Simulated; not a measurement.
# Y3Ga3Pt3, r2SCAN: a self-consistent calculation at fixed positions

Program: an electronic-structure code (development build), plane waves with its own PAW datasets. The cell is a known structure type with other elements put in, then strained and with its atoms displaced. It was generated, and needn't be a real material.

## Input

Lengths are in Å, energies in eV and positions fractional. Keys for the starting density, mixing and convergence are left out.

```yaml
crystal:
  lattice:
    - [3.912502, 6.378001, -0.057981]
    - [-3.792424, 6.308674, 0.015449]
    - [-0.044656, -0.014933, 4.482864]
  atoms:
    - { symbol: "Y", position: [0.532733, 0.504617, 0.47504] }
    - { symbol: "Y", position: [0.502476, 0.972852, 0.461848] }
    - { symbol: "Y", position: [0.033784, 0.525768, 0.511713] }
    - { symbol: Ga, position: [0.341352, 0.307376, 0.955035] }
    - { symbol: Ga, position: [0.659531, 0.678524, 0.972104] }
    - { symbol: Ga, position: [0.033398, 0.957175, 0.477937] }
    - { symbol: Pt, position: [0.233554, 0.763626, 0.014254] }
    - { symbol: Pt, position: [0.75921, 0.994155, 0.942661] }
    - { symbol: Pt, position: [0.031812, 0.274277, 0.908253] }
kpoints:
  mp_grid: { grid: [3, 3, 4], shift: [0.0, 0.0, 0.5] }
magnetization:
  spin_polarized: false
scf:
  occupations: { method: fermi_dirac }
  lower_state_search: "off"
hamiltonian:
  pseudopotentials: { kind: paw }
  xc: r2scan
basis:
  ecutwfc: 500
```

## Result

- Free energy: -60565.8525 eV per cell, -6729.5392 eV per atom (its zero depends on the PAW datasets)
- Energy extrapolated to zero smearing: -60565.7452 eV per cell
- Valence electrons: 126
- k-points at the start of the run: 18
- Spin: not polarised

Electrons near each atom are the smooth valence density's integral over a sphere (radii in Å: Y 1.40, Ga 1.40, Pt 1.40). The spheres may overlap, only waves up to 11 Å⁻¹ are summed, and the values aren't ionic charges.

| Atom | Electrons |
|---|---|
| Y 1 | 8.75 |
| Y 2 | 8.78 |
| Y 3 | 8.84 |
| Ga 4 | 12.08 |
| Ga 5 | 12.06 |
| Ga 6 | 11.80 |
| Pt 7 | 16.82 |
| Pt 8 | 16.79 |
| Pt 9 | 16.93 |

Long-wave Fourier components of the smooth valence density, as its integral over the cell times exp(-iG·r), in electrons:

| h k l | d, Å | Re | Im |
|---|---|---|---|
| 1 0 0 | 6.638 | 8.06 | -5.49 |
| 0 1 0 | 6.531 | 8.02 | 6.76 |
| 1 1 0 | 6.342 | 0.82 | 1.22 |
| 0 0 1 | 4.482 | 28.0 | 12.7 |
| 1 -1 0 | 3.851 | 11.6 | 18.8 |
| 1 0 -1 | 3.750 | 1.87 | -6.88 |
| 2 1 0 | 3.736 | 7.29 | -16.5 |
| 0 1 1 | 3.718 | 10.3 | -3.22 |
| 1 0 1 | 3.681 | -5.01 | 5.56 |
| 1 2 0 | 3.678 | 12.1 | 33.3 |
| 0 1 -1 | 3.673 | -9.01 | -1.73 |
| 1 1 -1 | 3.671 | -6.40 | 8.42 |
| 1 1 1 | 3.649 | -4.93 | -6.41 |
| 2 0 0 | 3.319 | 4.53 | -14.6 |

This state isn't known to be the ground state.
